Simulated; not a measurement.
# Zn3Ce3Ag2Hg4Ti2, a composed functional: a self-consistent calculation at fixed positions

Program: an electronic-structure code (development build), plane waves with its own PAW datasets. The cell is a stack of two films. It was generated, and needn't be a real material.

## Input

Lengths are in Å, energies in eV and positions fractional. Keys for the starting density, mixing and convergence are left out.

```yaml
crystal:
  lattice:
    - [4.511713, 0.038427, -0.043972]
    - [-0.032152, -3.854094, -0.051329]
    - [-0.15452, 0.215569, 15.955639]
  atoms:
    - { symbol: Zn, position: [0.573258, 0.543766, 0.092152] }
    - { symbol: Zn, position: [0.081262, 0.522029, 0.247789] }
    - { symbol: Zn, position: [0.582897, 0.541913, 0.414322] }
    - { symbol: Ce, position: [0.066795, 0.059863, 0.083158] }
    - { symbol: Ce, position: [0.613299, 0.07025, 0.254268] }
    - { symbol: Ce, position: [0.102002, 0.078601, 0.413883] }
    - { symbol: Ag, position: [0.756622, 0.875261, 0.573407] }
    - { symbol: Ag, position: [0.792252, 0.898382, 0.813331] }
    - { symbol: Hg, position: [0.305093, 0.897431, 0.69527] }
    - { symbol: Hg, position: [0.278758, 0.937684, 0.931659] }
    - { symbol: Hg, position: [0.777063, 0.420787, 0.685013] }
    - { symbol: Hg, position: [0.772841, 0.436092, 0.9206] }
    - { symbol: Ti, position: [0.271785, 0.422317, 0.590123] }
    - { symbol: Ti, position: [0.306934, 0.416305, 0.819198] }
kpoints:
  mp_grid: { grid: [4, 5, 2], shift: [0.0, 0.5, 0.0] }
magnetization:
  spin_polarized: false
scf:
  occupations: { method: fermi_dirac, width: 0.0389 }
  lower_state_search: "off"
hamiltonian:
  pseudopotentials: { kind: paw }
  xc: { exchange: { rpbe: 0.47, pbe: 0.53 }, correlation: pbesol }
basis:
  ecutwfc: 420
```

## Result

- Free energy: -105312.3354 eV per cell, -7522.3097 eV per atom (its zero depends on the PAW datasets)
- Energy extrapolated to zero smearing: -105312.2714 eV per cell
- Valence electrons: 214
- k-points at the start of the run: 22
- Spin: not polarised

Electrons near each atom are the smooth valence density's integral over a sphere (radii in Å: Zn 1.40, Ce 1.40, Ag 1.40, Hg 1.40, Ti 1.40). The spheres may overlap, only waves up to 11 Å⁻¹ are summed, and the values aren't ionic charges.

| Atom | Electrons |
|---|---|
| Zn 1 | 11.30 |
| Zn 2 | 11.35 |
| Zn 3 | 11.31 |
| Ce 4 | 9.49 |
| Ce 5 | 9.47 |
| Ce 6 | 9.43 |
| Ag 7 | 18.29 |
| Ag 8 | 18.42 |
| Hg 9 | 19.02 |
| Hg 10 | 18.93 |
| Hg 11 | 18.97 |
| Hg 12 | 18.90 |
| Ti 13 | 10.99 |
| Ti 14 | 11.02 |

Long-wave Fourier components of the smooth valence density, as its integral over the cell times exp(-iG·r), in electrons:

| h k l | d, Å | Re | Im |
|---|---|---|---|
| 0 0 1 | 15.949 | 5.90 | 49.0 |
| 0 0 2 | 7.974 | -10.7 | 1.31 |
| 0 0 3 | 5.316 | 9.22 | 17.2 |
| 1 0 0 | 4.511 | -4.85 | 15.4 |
| 1 0 -1 | 4.363 | 9.85 | -2.60 |
| 1 0 1 | 4.318 | -6.14 | -7.61 |
| 0 0 4 | 3.987 | -20.6 | 14.4 |
| 1 0 -2 | 3.960 | -5.56 | -0.77 |
| 1 0 2 | 3.893 | -3.66 | 2.57 |
| 0 1 0 | 3.853 | -4.33 | 10.5 |
| 0 1 -1 | 3.768 | 9.90 | -14.2 |
| 0 1 1 | 3.722 | -8.91 | 6.83 |
| 0 1 -2 | 3.506 | -1.45 | -1.96 |
| 1 0 -3 | 3.474 | -0.76 | -20.2 |

This state isn't known to be the ground state.
